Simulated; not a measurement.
# RhN2, BLYP: a self-consistent calculation at fixed positions

Program: an electronic-structure code (development build), plane waves with its own PAW datasets. The system is an isolated atom, molecule or cluster in a periodic box.

## Input

Lengths are in Å, energies in eV and positions fractional. Keys for the starting density, mixing and convergence are left out.

```yaml
crystal:
  lattice:
    - [12.536383, 0.0, 0.0]
    - [0.0, 12.766215, 0.0]
    - [0.0, 0.0, 12.301798]
  atoms:
    - { symbol: Rh, position: [0.534225318, 0.487737404, 0.439645288] }
    - { symbol: "N", position: [0.431418477, 0.576348389, 0.465072148] }
    - { symbol: "N", position: [0.568581523, 0.423651611, 0.560354712] }
kpoints:
  mp_grid: { grid: [1, 1, 1], shift: [0.0, 0.0, 0.0] }
magnetization:
  spin_polarized: false
scf:
  occupations: { method: fermi_dirac, width: 0.0136 }
  lower_state_search: "off"
hamiltonian:
  pseudopotentials: { kind: paw }
  xc: blyp
basis:
  ecutwfc: 420
```

## Result

- Free energy: -7180.5348 eV per cell, -2393.5116 eV per atom (its zero depends on the PAW datasets)
- Energy extrapolated to zero smearing: -7180.5253 eV per cell
- Valence electrons: 27
- k-points at the start of the run: 1
- Spin: not polarised

Electrons near each atom are the smooth valence density's integral over a sphere (radii in Å: Rh 1.40, N 1.02). The spheres may overlap, only waves up to 11 Å⁻¹ are summed, and the values aren't ionic charges.

| Atom | Electrons |
|---|---|
| Rh 1 | 16.82 |
| N 2 | 4.60 |
| N 3 | 4.59 |

Long-wave Fourier components of the smooth valence density, as its integral over the cell times exp(-iG·r), in electrons:

| h k l | d, Å | Re | Im |
|---|---|---|---|
| 0 1 0 | 12.766 | -25.0 | -1.22 |
| 1 0 0 | 12.536 | -24.9 | 3.38 |
| 0 0 1 | 12.302 | -24.6 | -5.08 |
| 1 1 0 | 8.945 | 25.3 | -2.11 |
| 1 -1 0 | 8.945 | 21.0 | -4.45 |
| 0 1 1 | 8.858 | 23.7 | 5.99 |
| 0 1 -1 | 8.858 | 21.9 | -4.01 |
| 1 0 1 | 8.780 | 22.7 | 1.91 |
| 1 0 -1 | 8.780 | 22.7 | -7.85 |
| 1 1 1 | 7.234 | -23.9 | -2.79 |
| 1 1 -1 | 7.234 | -22.2 | 6.67 |
| 1 -1 1 | 7.234 | -18.4 | -1.02 |
| 1 -1 -1 | 7.234 | -19.8 | 8.73 |
| 0 2 0 | 6.383 | 19.9 | 2.24 |

This state isn't known to be the ground state.
